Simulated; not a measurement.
# Re2O12Y2Sr4, r2SCAN: a self-consistent calculation at fixed positions

Program: an electronic-structure code (development build), plane waves with its own PAW datasets. The cell is strained, with displaced atoms. It was generated, and needn't be a real material.

## Input

Lengths are in Å, energies in eV and positions fractional. Keys for the starting density, mixing and convergence are left out.

```yaml
crystal:
  lattice:
    - [-4.102913, 8.312914, 3.883213]
    - [4.18394, -0.070182, 4.104605]
    - [4.12618, 4.174302, -0.012422]
  atoms:
    - { symbol: Re, position: [0.989356, 0.998347, 0.007572] }
    - { symbol: Re, position: [0.499054, 0.497645, 0.996036] }
    - { symbol: O, position: [0.378227, 0.618591, 0.241068] }
    - { symbol: O, position: [0.880614, 0.101457, 0.240402] }
    - { symbol: O, position: [0.127894, 0.864277, 0.265245] }
    - { symbol: O, position: [0.628157, 0.349157, 0.286182] }
    - { symbol: O, position: [0.108211, 0.874027, 0.8014] }
    - { symbol: O, position: [0.626165, 0.358597, 0.773657] }
    - { symbol: O, position: [0.362018, 0.65949, 0.739402] }
    - { symbol: O, position: [0.900557, 0.166489, 0.717866] }
    - { symbol: O, position: [0.124136, 0.349613, 0.786295] }
    - { symbol: O, position: [0.621916, 0.873432, 0.757452] }
    - { symbol: O, position: [0.35927, 0.126652, 0.246656] }
    - { symbol: O, position: [0.875817, 0.644025, 0.250679] }
    - { symbol: "Y", position: [0.2371, 0.728465, 0.520893] }
    - { symbol: "Y", position: [0.763337, 0.216768, 0.507501] }
    - { symbol: Sr, position: [0.130712, 0.358057, 0.241246] }
    - { symbol: Sr, position: [0.624877, 0.884002, 0.253505] }
    - { symbol: Sr, position: [0.374699, 0.115134, 0.736468] }
    - { symbol: Sr, position: [0.888146, 0.630617, 0.740057] }
kpoints:
  mp_grid: { grid: [2, 4, 4], shift: [0.0, 0.5, 0.0] }
magnetization:
  spin_polarized: false
scf:
  occupations: { method: fermi_dirac }
  lower_state_search: "off"
hamiltonian:
  pseudopotentials: { kind: paw }
  xc: r2scan
basis:
  ecutwfc: 500
```

## Result

- Free energy: -50545.2546 eV per cell, -2527.2627 eV per atom (its zero depends on the PAW datasets)
- Energy extrapolated to zero smearing: -50545.0567 eV per cell
- Valence electrons: 164
- k-points at the start of the run: 16
- Spin: not polarised

Electrons near each atom are the smooth valence density's integral over a sphere (radii in Å: Re 1.40, O 0.95, Y 1.40, Sr 1.40). The spheres may overlap, only waves up to 11 Å⁻¹ are summed, and the values aren't ionic charges.

| Atom | Electrons |
|---|---|
| Re 1 | 14.58 |
| Re 2 | 13.63 |
| O 3 | 5.71 |
| O 4 | 5.87 |
| O 5 | 5.73 |
| O 6 | 5.67 |
| O 7 | 5.80 |
| O 8 | 5.68 |
| O 9 | 5.73 |
| O 10 | 5.78 |
| O 11 | 5.82 |
| O 12 | 5.78 |
| O 13 | 5.72 |
| O 14 | 5.77 |
| Y 15 | 9.84 |
| Y 16 | 9.75 |
| Sr 17 | 7.98 |
| Sr 18 | 7.94 |
| Sr 19 | 7.95 |
| Sr 20 | 7.96 |

Long-wave Fourier components of the smooth valence density, as its integral over the cell times exp(-iG·r), in electrons:

| h k l | d, Å | Re | Im |
|---|---|---|---|
| 1 0 0 | 9.362 | 3.63 | -1.11 |
| 1 0 1 | 5.049 | 1.15 | -1.62 |
| 0 1 1 | 4.996 | -1.18 | -1.37 |
| 0 1 0 | 4.984 | 3.87 | -0.76 |
| 1 -1 0 | 4.854 | 6.72 | 2.85 |
| 0 0 1 | 4.763 | 7.67 | 0.60 |
| 1 1 1 | 4.745 | 10.5 | -0.66 |
| 2 0 0 | 4.681 | 8.86 | 1.13 |
| 2 0 1 | 4.181 | 31.1 | 0.30 |
| 1 -1 -1 | 4.134 | 31.9 | 4.20 |
| 1 1 0 | 4.053 | 30.4 | 2.75 |
| 2 -1 0 | 3.850 | 1.59 | 0.04 |
| 2 1 1 | 3.737 | 0.09 | 2.49 |
| 1 0 -1 | 3.733 | -0.29 | -1.91 |

This state isn't known to be the ground state.
